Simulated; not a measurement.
# Cs2Fe4S6, PBE: a self-consistent calculation at fixed positions

Program: an electronic-structure code (development build), plane waves with its own PAW datasets. The cell is strained, with displaced atoms. It was generated, and needn't be a real material.

## Input

Lengths are in Å, energies in eV and positions fractional. Keys for the starting density, mixing and convergence are left out.

```yaml
crystal:
  lattice:
    - [4.977769, 5.878685, 0.027433]
    - [4.89871, -5.81371, 0.289501]
    - [-0.182517, 0.124036, -5.678354]
  atoms:
    - { symbol: Cs, position: [0.697051, 0.323432, 0.749758] }
    - { symbol: Cs, position: [0.349362, 0.658586, 0.277697] }
    - { symbol: Fe, position: [0.870605, 0.837994, 0.971441] }
    - { symbol: Fe, position: [0.130485, 0.104547, 0.482744] }
    - { symbol: Fe, position: [0.159531, 0.169455, 0.042926] }
    - { symbol: Fe, position: [0.874071, 0.854597, 0.51453] }
    - { symbol: S, position: [0.130881, 0.904644, 0.747002] }
    - { symbol: S, position: [0.851488, 0.101025, 0.290592] }
    - { symbol: S, position: [0.604499, 0.844385, 0.737179] }
    - { symbol: S, position: [0.353928, 0.172102, 0.242619] }
    - { symbol: S, position: [0.861051, 0.611289, 0.195311] }
    - { symbol: S, position: [0.149652, 0.369764, 0.767783] }
kpoints:
  mp_grid: { grid: [3, 3, 3], shift: [0.0, 0.5, 0.0] }
magnetization:
  spin_polarized: false
scf:
  occupations: { method: fermi_dirac }
  lower_state_search: "off"
hamiltonian:
  pseudopotentials: { kind: paw }
  xc: pbe
basis:
  ecutwfc: 420
```

## Result

- Free energy: -34679.3479 eV per cell, -2889.9457 eV per atom (its zero depends on the PAW datasets)
- Energy extrapolated to zero smearing: -34679.1223 eV per cell
- Valence electrons: 118
- k-points at the start of the run: 14
- Spin: not polarised

Electrons near each atom are the smooth valence density's integral over a sphere (radii in Å: Cs 1.40, Fe 1.40, S 1.32). The spheres may overlap, only waves up to 11 Å⁻¹ are summed, and the values aren't ionic charges.

| Atom | Electrons |
|---|---|
| Cs 1 | 6.70 |
| Cs 2 | 6.69 |
| Fe 3 | 15.54 |
| Fe 4 | 15.85 |
| Fe 5 | 16.13 |
| Fe 6 | 15.59 |
| S 7 | 5.38 |
| S 8 | 5.19 |
| S 9 | 5.17 |
| S 10 | 5.77 |
| S 11 | 5.23 |
| S 12 | 5.20 |

Long-wave Fourier components of the smooth valence density, as its integral over the cell times exp(-iG·r), in electrons:

| h k l | d, Å | Re | Im |
|---|---|---|---|
| 1 0 0 | 7.593 | 38.4 | -1.84 |
| 0 1 0 | 7.478 | 35.3 | 1.10 |
| 1 -1 0 | 5.841 | 54.2 | -4.20 |
| 0 0 1 | 5.665 | -1.02 | -0.89 |
| 1 1 0 | 4.930 | -8.41 | -0.51 |
| 0 1 -1 | 4.695 | -3.47 | -2.99 |
| 1 0 -1 | 4.586 | 8.00 | -1.18 |
| 1 0 1 | 4.497 | -10.5 | -0.42 |
| 0 1 1 | 4.356 | -11.8 | -2.29 |
| 1 -1 1 | 4.161 | 0.95 | -4.43 |
| 1 -1 -1 | 3.978 | -1.19 | 1.98 |
| 1 1 -1 | 3.844 | -6.97 | 0.25 |
| 2 0 0 | 3.797 | -15.0 | 2.48 |
| 0 2 0 | 3.739 | -17.4 | 0.33 |

This state isn't known to be the ground state.
